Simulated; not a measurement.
# GdErS2, r2SCAN +U with spin-orbit coupling: a self-consistent calculation at fixed positions

Program: an electronic-structure code (development build), plane waves with its own PAW datasets. The cell is a known structure type with other elements put in, then strained and with its atoms displaced. It was generated, and needn't be a real material.

## Input

Lengths are in Å, energies in eV and positions fractional. Keys for the starting density, mixing and convergence are left out.

```yaml
crystal:
  lattice:
    - [1.981341, 3.388181, 0.021094]
    - [-1.926074, 3.356273, 0.041802]
    - [-1.982291, 1.174395, 7.01112]
  atoms:
    - { symbol: Gd, position: [0.007097, 0.050988, 0.014223], spin: 7, spin_axis: [-0.2686, 0.15913, 0.95002] }
    - { symbol: Er, position: [0.500094, 0.00888, 0.507684], spin: -3, spin_axis: [-0.2686, 0.15913, 0.95002] }
    - { symbol: S, position: [0.226624, 0.509915, 0.716689] }
    - { symbol: S, position: [0.80109, 0.435484, 0.307214] }
kpoints:
  mp_grid: { grid: [5, 6, 3], shift: [0.5, 0.5, 0.5] }
magnetization:
  noncollinear: true
  spin_orbit: true
scf:
  occupations: { method: fermi_dirac, width: 0.0403 }
hamiltonian:
  pseudopotentials: { kind: paw_fr }
  xc: r2scan
  hubbard:
    projectors: all-electron-ortho-atomic
    sites: [{ species: Gd, l: f, u: 3.17, j: 0.51 }]
basis:
  ecutwfc: 500
```

## Result

- Free energy: -23224.2739 eV per cell, -5806.0685 eV per atom (its zero depends on the PAW datasets)
- Energy extrapolated to zero smearing: -23224.2652 eV per cell
- Valence electrons: 52
- k-points at the start of the run: 90
- Spin: spinor wavefunctions
- Total spin moment of the cell: about (-1.4, 0.8, 4.8) μB

Electrons near each atom are the smooth valence density's integral over a sphere (radii in Å: Gd 1.40, Er 1.40, S 1.32). The spheres may overlap, only waves up to 11 Å⁻¹ are summed, and the values aren't ionic charges. The spin moments are the program's own, under a smooth weight round each atom that overlaps its neighbours', so an atom can show some of a neighbour's spin and they needn't add up to the total.

| Atom | Electrons | Spin moment (x, y, z), μB |
|---|---|---|
| Gd 1 | 15.63 | -1.86, 1.10, 6.59 |
| Er 2 | 20.01 | 0.71, -0.42, -2.50 |
| S 3 | 5.49 | 0.00, 0.00, 0.00 |
| S 4 | 5.52 | 0.00, 0.00, 0.00 |

Eigenvalues of the Hubbard occupation matrices (spin and orbital together):

- Gd 1 4f: 0.00 0.00 0.00 0.00 0.00 0.01 0.01 1.00 1.00 1.00 1.00 1.00 1.00 1.00

Long-wave Fourier components of the smooth valence density, as its integral over the cell times exp(-iG·r), in electrons:

| h k l | d, Å | Re | Im |
|---|---|---|---|
| 0 0 1 | 6.989 | -7.04 | -0.23 |
| 0 0 2 | 3.494 | 21.7 | -2.77 |
| 1 0 0 | 3.361 | -2.68 | -0.64 |
| 0 1 1 | 3.324 | -4.72 | -2.85 |
| 1 1 0 | 3.319 | -4.89 | -3.14 |
| 1 0 -1 | 3.238 | 20.0 | 1.29 |
| 1 1 1 | 3.227 | 19.1 | -6.49 |
| 0 1 0 | 3.179 | 19.6 | -5.28 |
| 1 0 1 | 2.855 | 27.9 | -2.69 |
| 0 1 2 | 2.851 | 27.1 | -6.75 |
| 1 1 -1 | 2.811 | 27.7 | -2.04 |
| 1 1 2 | 2.652 | -2.87 | -2.93 |
| 1 0 -2 | 2.643 | -2.63 | 0.05 |
| 0 1 -1 | 2.597 | -2.28 | -1.48 |

This state isn't known to be the ground state. An open f shell has many self-consistent states, and a run often ends in a higher one.
